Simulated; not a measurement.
# Ir3Os, PBE: a self-consistent calculation at fixed positions

Program: an electronic-structure code (development build), plane waves with its own PAW datasets. The cell is a known structure type with other elements put in, at an estimated volume. It was generated, and needn't be a real material.

## Input

Lengths are in Å, energies in eV and positions fractional. Keys for the starting density, mixing and convergence are left out.

```yaml
crystal:
  lattice:
    - [3.82385, 0.0, 0.0]
    - [0.0, 3.82385, 0.0]
    - [0.0, 0.0, 3.82385]
  atoms:
    - { symbol: Ir, position: [0.0, 0.5, 0.5] }
    - { symbol: Ir, position: [0.5, 0.0, 0.5] }
    - { symbol: Ir, position: [0.5, 0.5, 0.0] }
    - { symbol: Os, position: [0.0, 0.0, 0.0] }
kpoints:
  mp_grid: { grid: [5, 5, 5], shift: [0.5, 0.5, 0.5] }
magnetization:
  spin_polarized: false
scf:
  occupations: { method: fermi_dirac }
  lower_state_search: "off"
hamiltonian:
  pseudopotentials: { kind: paw }
  xc: pbe
basis:
  ecutwfc: 420
```

## Result

- Free energy: -47190.3956 eV per cell, -11797.5989 eV per atom (its zero depends on the PAW datasets)
- Energy extrapolated to zero smearing: -47190.3494 eV per cell
- Valence electrons: 67
- k-points at the start of the run: 10
- Spin: not polarised

Electrons near each atom are the smooth valence density's integral over a sphere (radii in Å: Ir 1.40, Os 1.40). The spheres may overlap, only waves up to 11 Å⁻¹ are summed, and the values aren't ionic charges.

| Atom | Electrons |
|---|---|
| Ir 1 | 16.28 |
| Ir 2 | 16.28 |
| Ir 3 | 16.28 |
| Os 4 | 15.11 |

Long-wave Fourier components of the smooth valence density, as its integral over the cell times exp(-iG·r), in electrons:

| h k l | d, Å | Re | Im |
|---|---|---|---|
| 0 0 1 | 3.824 | -0.92 | 0.00 |
| 0 1 0 | 3.824 | -0.92 | 0.00 |
| 1 0 0 | 3.824 | -0.92 | 0.00 |
| 0 1 1 | 2.704 | -0.80 | 0.00 |
| 0 1 -1 | 2.704 | -0.80 | 0.00 |
| 1 0 1 | 2.704 | -0.80 | 0.00 |
| 1 0 -1 | 2.704 | -0.80 | 0.00 |
| 1 1 0 | 2.704 | -0.80 | 0.00 |
| 1 -1 0 | 2.704 | -0.80 | 0.00 |
| 1 1 1 | 2.208 | 26.1 | 0.00 |
| 1 1 -1 | 2.208 | 26.1 | 0.00 |
| 1 -1 1 | 2.208 | 26.1 | 0.00 |
| 1 -1 -1 | 2.208 | 26.1 | 0.00 |
| 0 0 2 | 1.912 | 20.2 | 0.00 |

This state isn't known to be the ground state.
